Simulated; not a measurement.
# Sc2Si2Ba2, PBE with spin-orbit coupling: a self-consistent calculation at fixed positions

Program: an electronic-structure code (development build), plane waves with its own PAW datasets. The cell is a known structure type with other elements put in, at an estimated volume. It was generated, and needn't be a real material.

## Input

Lengths are in Å, energies in eV and positions fractional. Keys for the starting density, mixing and convergence are left out.

```yaml
crystal:
  lattice:
    - [0.0, 4.358285, 0.0]
    - [4.358285, 0.0, 0.0]
    - [2.179143, 2.179143, -7.968851]
  atoms:
    - { symbol: Sc, position: [0.5, 0.0, 0.0] }
    - { symbol: Sc, position: [0.0, 0.5, 0.0] }
    - { symbol: Si, position: [0.12, 0.12, 0.76] }
    - { symbol: Si, position: [0.88, 0.88, 0.24] }
    - { symbol: Ba, position: [0.3249, 0.3249, 0.3502] }
    - { symbol: Ba, position: [0.6751, 0.6751, 0.6498] }
kpoints:
  mp_grid: { grid: [4, 4, 3], shift: [0.0, 0.0, 0.0] }
magnetization:
  noncollinear: true
  spin_orbit: true
scf:
  occupations: { method: fermi_dirac }
hamiltonian:
  pseudopotentials: { kind: paw_fr }
  xc: pbe
basis:
  ecutwfc: 420
```

## Result

- Free energy: -17453.7946 eV per cell, -2908.9658 eV per atom (its zero depends on the PAW datasets)
- Energy extrapolated to zero smearing: -17453.7390 eV per cell
- Valence electrons: 50
- k-points at the start of the run: 17
- Spin: spinor wavefunctions, with every site's spin moment under 0.01 μB

Electrons near each atom are the smooth valence density's integral over a sphere (radii in Å: Sc 1.40, Si 1.40, Ba 1.40). The spheres may overlap, only waves up to 11 Å⁻¹ are summed, and the values aren't ionic charges.

| Atom | Electrons |
|---|---|
| Sc 1 | 9.56 |
| Sc 2 | 9.56 |
| Si 3 | 3.34 |
| Si 4 | 3.34 |
| Ba 5 | 7.48 |
| Ba 6 | 7.48 |

Long-wave Fourier components of the smooth valence density, as its integral over the cell times exp(-iG·r), in electrons:

| h k l | d, Å | Re | Im |
|---|---|---|---|
| 0 0 1 | 7.969 | 10.6 | 0.00 |
| 0 1 0 | 4.204 | -1.79 | 0.00 |
| 1 0 0 | 4.204 | -1.79 | 0.00 |
| 0 1 1 | 4.204 | -1.79 | 0.00 |
| 1 0 1 | 4.204 | -1.79 | 0.00 |
| 0 0 2 | 3.984 | 8.01 | 0.00 |
| 0 1 2 | 3.369 | 6.21 | 0.00 |
| 0 1 -1 | 3.369 | 6.21 | 0.00 |
| 1 0 2 | 3.369 | 6.21 | 0.00 |
| 1 0 -1 | 3.369 | 6.21 | 0.00 |
| 1 1 1 | 3.082 | -3.10 | 0.00 |
| 1 -1 0 | 3.082 | -3.10 | 0.00 |
| 1 1 0 | 2.874 | -15.8 | 0.00 |
| 1 1 2 | 2.874 | -15.8 | 0.00 |

This state isn't known to be the ground state.
